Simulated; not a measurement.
# Ga8Se8, PBE: a self-consistent calculation at fixed positions

Program: an electronic-structure code (development build), plane waves with its own PAW datasets. The cell is strained, with displaced atoms. It was generated, and needn't be a real material.

## Input

Lengths are in Å, energies in eV and positions fractional. Keys for the starting density, mixing and convergence are left out.

```yaml
crystal:
  lattice:
    - [3.781525, -0.006031, -0.003702]
    - [-1.895986, 3.260279, 0.012565]
    - [-0.031542, 0.105392, 32.042275]
  atoms:
    - { symbol: Ga, position: [0.016821, 0.029594, 0.037497] }
    - { symbol: Ga, position: [0.968216, 0.006503, 0.537724] }
    - { symbol: Se, position: [0.625309, 0.322151, 0.926283] }
    - { symbol: Se, position: [0.310662, 0.625551, 0.426485] }
    - { symbol: Ga, position: [0.319552, 0.664929, 0.212367] }
    - { symbol: Ga, position: [0.682611, 0.323167, 0.714619] }
    - { symbol: Ga, position: [0.378618, 0.657948, 0.287195] }
    - { symbol: Ga, position: [0.690603, 0.343809, 0.784978] }
    - { symbol: Ga, position: [0.059806, 0.975812, 0.965331] }
    - { symbol: Ga, position: [0.018789, 0.004009, 0.459864] }
    - { symbol: Se, position: [0.029396, 0.986204, 0.178293] }
    - { symbol: Se, position: [0.017997, 0.020887, 0.675029] }
    - { symbol: Se, position: [0.93785, 0.920449, 0.325693] }
    - { symbol: Se, position: [0.996313, 0.022295, 0.829881] }
    - { symbol: Se, position: [0.671088, 0.373759, 0.077144] }
    - { symbol: Se, position: [0.332385, 0.691802, 0.575093] }
kpoints:
  mp_grid: { grid: [6, 6, 1], shift: [0.5, 0.5, 0.0] }
magnetization:
  spin_polarized: false
scf:
  occupations: { method: fermi_dirac }
  lower_state_search: "off"
hamiltonian:
  pseudopotentials: { kind: paw }
  xc: pbe
basis:
  ecutwfc: 420
```

## Result

- Free energy: -74024.3183 eV per cell, -4626.5199 eV per atom (its zero depends on the PAW datasets)
- Energy extrapolated to zero smearing: -74024.3178 eV per cell
- Valence electrons: 232
- k-points at the start of the run: 18
- Spin: not polarised

Electrons near each atom are the smooth valence density's integral over a sphere (radii in Å: Ga 1.40, Se 1.40). The spheres may overlap, only waves up to 11 Å⁻¹ are summed, and the values aren't ionic charges.

| Atom | Electrons |
|---|---|
| Ga 1 | 12.13 |
| Ga 2 | 12.09 |
| Se 3 | 15.09 |
| Se 4 | 15.15 |
| Ga 5 | 12.26 |
| Ga 6 | 12.18 |
| Ga 7 | 12.21 |
| Ga 8 | 12.05 |
| Ga 9 | 12.23 |
| Ga 10 | 12.22 |
| Se 11 | 15.14 |
| Se 12 | 15.02 |
| Se 13 | 15.15 |
| Se 14 | 14.96 |
| Se 15 | 15.05 |
| Se 16 | 15.08 |

Long-wave Fourier components of the smooth valence density, as its integral over the cell times exp(-iG·r), in electrons:

| h k l | d, Å | Re | Im |
|---|---|---|---|
| 0 0 1 | 32.042 | 0.09 | -0.83 |
| 0 0 2 | 16.021 | 0.11 | 0.27 |
| 0 0 3 | 10.681 | 0.26 | 0.49 |
| 0 0 4 | 8.010 | 20.5 | 1.63 |
| 0 0 5 | 6.408 | 0.72 | -0.97 |
| 0 0 6 | 5.340 | -1.78 | -2.16 |
| 0 0 7 | 4.577 | 3.34 | -1.62 |
| 0 0 8 | 4.005 | -104 | 6.81 |
| 0 0 9 | 3.560 | 4.27 | 8.61 |
| 1 -1 0 | 3.275 | 44.3 | -5.19 |
| 1 0 0 | 3.266 | 40.1 | -2.53 |
| 1 -1 -1 | 3.260 | -24.1 | -36.2 |
| 0 1 0 | 3.257 | 37.1 | 2.57 |
| 1 -1 1 | 3.256 | 29.0 | -48.7 |

This state isn't known to be the ground state.
